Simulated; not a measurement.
# Se2Cu3Cl2O6, r2SCAN +U: a self-consistent calculation at fixed positions

Program: an electronic-structure code (development build), plane waves with its own PAW datasets. The cell is strained, with displaced atoms. It was generated, and needn't be a real material.

## Input

Lengths are in Å, energies in eV and positions fractional. Keys for the starting density, mixing and convergence are left out.

```yaml
crystal:
  lattice:
    - [4.35507, 3.17089, 0.050792]
    - [4.310893, -3.107404, 0.107425]
    - [2.418131, 0.083442, -6.998824]
  atoms:
    - { symbol: Se, position: [0.850067, 0.838909, 0.728282] }
    - { symbol: Se, position: [0.167424, 0.137345, 0.27158] }
    - { symbol: Cu, position: [0.01625, 0.973639, 0.008858] }
    - { symbol: Cu, position: [0.414845, 0.451891, 0.832886] }
    - { symbol: Cu, position: [0.592363, 0.570472, 0.183593] }
    - { symbol: Cl, position: [0.280562, 0.333698, 0.637064] }
    - { symbol: Cl, position: [0.69643, 0.723236, 0.369271] }
    - { symbol: O, position: [0.69934, 0.103315, 0.863481] }
    - { symbol: O, position: [0.907398, 0.287379, 0.137836] }
    - { symbol: O, position: [0.296592, 0.839013, 0.152022] }
    - { symbol: O, position: [0.126701, 0.735561, 0.858609] }
    - { symbol: O, position: [0.326955, 0.360724, 0.13273] }
    - { symbol: O, position: [0.626315, 0.658996, 0.86943] }
kpoints:
  mp_grid: { grid: [4, 4, 3], shift: [0.0, 0.0, 0.5] }
magnetization:
  spin_polarized: false
scf:
  occupations: { method: fermi_dirac }
  lower_state_search: "off"
hamiltonian:
  pseudopotentials: { kind: paw }
  xc: r2scan
  hubbard: { projectors: atomic, sites: [{ species: Cu, l: d, u_eff: 5.52 }] }
basis:
  ecutwfc: 500
```

## Result

- Free energy: -36417.5754 eV per cell, -2801.3520 eV per atom (its zero depends on the PAW datasets)
- Energy extrapolated to zero smearing: -36417.5174 eV per cell
- Valence electrons: 139
- k-points at the start of the run: 26
- Spin: not polarised

Electrons near each atom are the smooth valence density's integral over a sphere (radii in Å: Se 1.40, Cu 1.40, Cl 1.28, O 0.95). The spheres may overlap, only waves up to 11 Å⁻¹ are summed, and the values aren't ionic charges.

| Atom | Electrons |
|---|---|
| Se 1 | 15.95 |
| Se 2 | 16.18 |
| Cu 3 | 19.33 |
| Cu 4 | 19.46 |
| Cu 5 | 19.37 |
| Cl 6 | 6.30 |
| Cl 7 | 6.35 |
| O 8 | 5.69 |
| O 9 | 5.74 |
| O 10 | 5.72 |
| O 11 | 5.80 |
| O 12 | 5.79 |
| O 13 | 5.74 |

Eigenvalues of the Hubbard occupation matrices (for one spin):

- Cu 3 3d: 0.83 0.99 0.99 1.00 1.00
- Cu 4 3d: 0.82 0.99 0.99 0.99 1.00
- Cu 5 3d: 0.83 0.99 0.99 0.99 1.00

Long-wave Fourier components of the smooth valence density, as its integral over the cell times exp(-iG·r), in electrons:

| h k l | d, Å | Re | Im |
|---|---|---|---|
| 0 0 1 | 7.041 | 43.9 | -1.98 |
| 1 0 0 | 5.013 | -1.62 | -3.95 |
| 0 1 0 | 4.975 | -3.75 | 8.64 |
| 1 0 1 | 4.542 | -4.65 | -3.16 |
| 0 1 1 | 4.439 | -8.83 | 1.25 |
| 1 1 1 | 4.161 | -21.0 | 2.06 |
| 1 1 0 | 4.121 | 25.6 | -0.30 |
| 0 1 -1 | 3.769 | 11.6 | 4.76 |
| 1 0 -1 | 3.741 | 9.51 | -2.27 |
| 0 0 2 | 3.520 | -31.0 | 0.38 |
| 1 1 2 | 3.212 | -4.52 | 5.78 |
| 1 0 2 | 3.203 | 18.2 | -7.18 |
| 1 1 -1 | 3.157 | 81.4 | 0.03 |
| 0 1 2 | 3.139 | 14.9 | -1.21 |

This state isn't known to be the ground state.
